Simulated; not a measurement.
# Ca5Au5Bi5, r2SCAN: a self-consistent calculation at fixed positions

Program: an electronic-structure code (development build), plane waves with its own PAW datasets. The cell is a slab in vacuum. It was generated, and needn't be a real material.

## Input

Lengths are in Å, energies in eV and positions fractional. Keys for the starting density, mixing and convergence are left out.

```yaml
crystal:
  lattice:
    - [4.914434, 0.0, 0.0]
    - [2.471275, 4.400244, 0.0]
    - [0.0, 0.0, 34.38750365]
  atoms:
    - { symbol: Ca, position: [0.094828, 0.118078, 0.24718282] }
    - { symbol: Ca, position: [0.412166, 0.503148, 0.35488307] }
    - { symbol: Ca, position: [0.779105, 0.821353, 0.47168666] }
    - { symbol: Ca, position: [0.106814, 0.252963, 0.59056518] }
    - { symbol: Ca, position: [0.495672, 0.543483, 0.70913687] }
    - { symbol: Au, position: [0.351486, 0.431447, 0.28103198] }
    - { symbol: Au, position: [0.790884, 0.857365, 0.38577886] }
    - { symbol: Au, position: [0.226935, 0.070901, 0.5136363] }
    - { symbol: Au, position: [0.495695, 0.476941, 0.62132345] }
    - { symbol: Au, position: [0.848807, 0.849327, 0.72900499] }
    - { symbol: Bi, position: [0.704287, 0.757213, 0.30927375] }
    - { symbol: Bi, position: [0.122239, 0.176279, 0.41708065] }
    - { symbol: Bi, position: [0.464744, 0.490587, 0.53908374] }
    - { symbol: Bi, position: [0.85041, 0.861255, 0.63280857] }
    - { symbol: Bi, position: [0.11101, 0.244569, 0.75281718] }
kpoints:
  mp_grid: { grid: [4, 4, 1], shift: [0.0, 0.5, 0.0] }
magnetization:
  spin_polarized: false
scf:
  occupations: { method: fermi_dirac }
  lower_state_search: "off"
hamiltonian:
  pseudopotentials: { kind: paw }
  xc: r2scan
efield:
  axis: 3
  dipole_correction: true
basis:
  ecutwfc: 500
```

## Result

- Free energy: -136987.7792 eV per cell, -9132.5186 eV per atom (its zero depends on the PAW datasets)
- Energy extrapolated to zero smearing: -136987.6700 eV per cell
- Valence electrons: 220
- k-points at the start of the run: 8
- Spin: not polarised

Electrons near each atom are the smooth valence density's integral over a sphere (radii in Å: Ca 1.40, Au 1.40, Bi 1.40). The spheres may overlap, only waves up to 11 Å⁻¹ are summed, and the values aren't ionic charges.

| Atom | Electrons |
|---|---|
| Ca 1 | 8.35 |
| Ca 2 | 8.59 |
| Ca 3 | 8.38 |
| Ca 4 | 8.57 |
| Ca 5 | 8.46 |
| Au 6 | 17.93 |
| Au 7 | 17.92 |
| Au 8 | 17.91 |
| Au 9 | 17.99 |
| Au 10 | 17.86 |
| Bi 11 | 12.97 |
| Bi 12 | 12.86 |
| Bi 13 | 12.93 |
| Bi 14 | 12.92 |
| Bi 15 | 12.86 |

Long-wave Fourier components of the smooth valence density, as the integral over the cell of the density times exp(-iG·r), in electrons:

| h k l | d, Å | Re | Im |
|---|---|---|---|
| 0 0 1 | 34.388 | -122 | 6.13 |
| 0 0 2 | 17.194 | -27.5 | -0.55 |
| 0 0 3 | 11.463 | 42.4 | 0.83 |
| 0 0 4 | 8.597 | 19.0 | -15.0 |
| 0 0 5 | 6.878 | -12.8 | 17.2 |
| 0 0 6 | 5.731 | -31.4 | 1.67 |
| 0 0 7 | 4.912 | 8.61 | -8.57 |
| 0 1 0 | 4.400 | -0.95 | 3.49 |
| 0 1 1 | 4.365 | -3.56 | -2.63 |
| 0 1 -1 | 4.365 | -3.71 | -2.91 |
| 0 0 8 | 4.298 | 54.1 | -15.4 |
| 1 1 0 | 4.297 | -8.47 | 15.0 |
| 1 0 0 | 4.285 | -0.96 | -3.67 |
| 1 1 1 | 4.263 | 4.42 | 8.97 |

This state isn't known to be the ground state.
